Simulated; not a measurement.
# H6F12Na6, revPBE: a self-consistent calculation at fixed positions

Program: an electronic-structure code (development build), plane waves with its own PAW datasets. The cell is a slab in vacuum. It was generated, and needn't be a real material.

## Input

Lengths are in Å, energies in eV and positions fractional. Keys for the starting density, mixing and convergence are left out.

```yaml
crystal:
  lattice:
    - [4.981642, 0.0, 0.0]
    - [-0.109443, -3.526043, 0.0]
    - [0.0, 0.0, 31.36400185]
  atoms:
    - { symbol: H, position: [0.38878, 0.248313, 0.28093527] }
    - { symbol: H, position: [0.184609, 0.796333, 0.36660986] }
    - { symbol: H, position: [0.94426, 0.378754, 0.45476089] }
    - { symbol: H, position: [0.679572, 0.839376, 0.53680698] }
    - { symbol: H, position: [0.498557, 0.329906, 0.62263165] }
    - { symbol: H, position: [0.312421, 0.869691, 0.70991102] }
    - { symbol: F, position: [0.167831, 0.25566, 0.27101134] }
    - { symbol: F, position: [0.955003, 0.786482, 0.35426307] }
    - { symbol: F, position: [0.709023, 0.328723, 0.44181211] }
    - { symbol: F, position: [0.515485, 0.840324, 0.52804993] }
    - { symbol: F, position: [0.29861, 0.32844, 0.61139568] }
    - { symbol: F, position: [0.058386, 0.811731, 0.70008439] }
    - { symbol: F, position: [0.581427, 0.255527, 0.29653369] }
    - { symbol: F, position: [0.363734, 0.855453, 0.38151556] }
    - { symbol: F, position: [0.151426, 0.286191, 0.46609829] }
    - { symbol: F, position: [0.92125, 0.801412, 0.55783412] }
    - { symbol: F, position: [0.710876, 0.318026, 0.63600596] }
    - { symbol: F, position: [0.488882, 0.861287, 0.72898867] }
    - { symbol: Na, position: [0.895251, 0.793273, 0.28101444] }
    - { symbol: Na, position: [0.686, 0.278063, 0.37322692] }
    - { symbol: Na, position: [0.437745, 0.790344, 0.4529384] }
    - { symbol: Na, position: [0.220955, 0.35384, 0.54211201] }
    - { symbol: Na, position: [0.989642, 0.814102, 0.62408882] }
    - { symbol: Na, position: [0.779802, 0.330525, 0.71247488] }
kpoints:
  mp_grid: { grid: [4, 5, 1], shift: [0.5, 0.0, 0.0] }
magnetization:
  spin_polarized: false
scf:
  occupations: { method: fermi_dirac }
  lower_state_search: "off"
hamiltonian:
  pseudopotentials: { kind: paw }
  xc: revpbe
efield:
  axis: 3
  dipole_correction: true
  amplitude: 0.117
basis:
  ecutwfc: 420
```

## Result

- Free energy: -18762.7191 eV per cell, -781.7800 eV per atom (its zero depends on the PAW datasets)
- Energy extrapolated to zero smearing: -18762.7191 eV per cell
- Valence electrons: 144
- k-points at the start of the run: 10
- Spin: not polarised

Electrons near each atom are the smooth valence density's integral over a sphere (radii in Å: H 0.66, F 0.96, Na 1.40). The spheres may overlap, only waves up to 11 Å⁻¹ are summed, and the values aren't ionic charges.

| Atom | Electrons |
|---|---|
| H 1 | 1.01 |
| H 2 | 1.05 |
| H 3 | 0.78 |
| H 4 | 1.48 |
| H 5 | 1.06 |
| H 6 | 0.88 |
| F 7 | 6.79 |
| F 8 | 6.79 |
| F 9 | 6.77 |
| F 10 | 6.95 |
| F 11 | 6.84 |
| F 12 | 6.75 |
| F 13 | 6.82 |
| F 14 | 6.85 |
| F 15 | 6.78 |
| F 16 | 6.76 |
| F 17 | 6.81 |
| F 18 | 6.80 |
| Na 19 | 8.36 |
| Na 20 | 8.44 |
| Na 21 | 8.43 |
| Na 22 | 8.39 |
| Na 23 | 8.46 |
| Na 24 | 8.34 |

Long-wave Fourier components of the smooth valence density, as its integral over the cell times exp(-iG·r), in electrons:

| h k l | d, Å | Re | Im |
|---|---|---|---|
| 0 0 1 | 31.364 | -89.5 | -1.37 |
| 0 0 2 | 15.682 | -4.01 | -0.08 |
| 0 0 3 | 10.455 | 30.8 | 1.97 |
| 0 0 4 | 7.841 | 3.71 | -1.13 |
| 0 0 5 | 6.273 | -16.6 | -0.73 |
| 0 0 6 | 5.227 | -12.0 | 0.75 |
| 1 0 0 | 4.979 | 2.81 | 4.96 |
| 1 0 1 | 4.918 | 1.58 | 3.95 |
| 1 0 -1 | 4.918 | 1.42 | -1.17 |
| 1 0 2 | 4.746 | -13.9 | -25.6 |
| 1 0 -2 | 4.746 | -4.43 | -0.73 |
| 1 0 3 | 4.495 | 18.9 | 34.3 |
| 1 0 -3 | 4.495 | 2.57 | -0.93 |
| 0 0 7 | 4.481 | 22.9 | -0.61 |

This state isn't known to be the ground state.
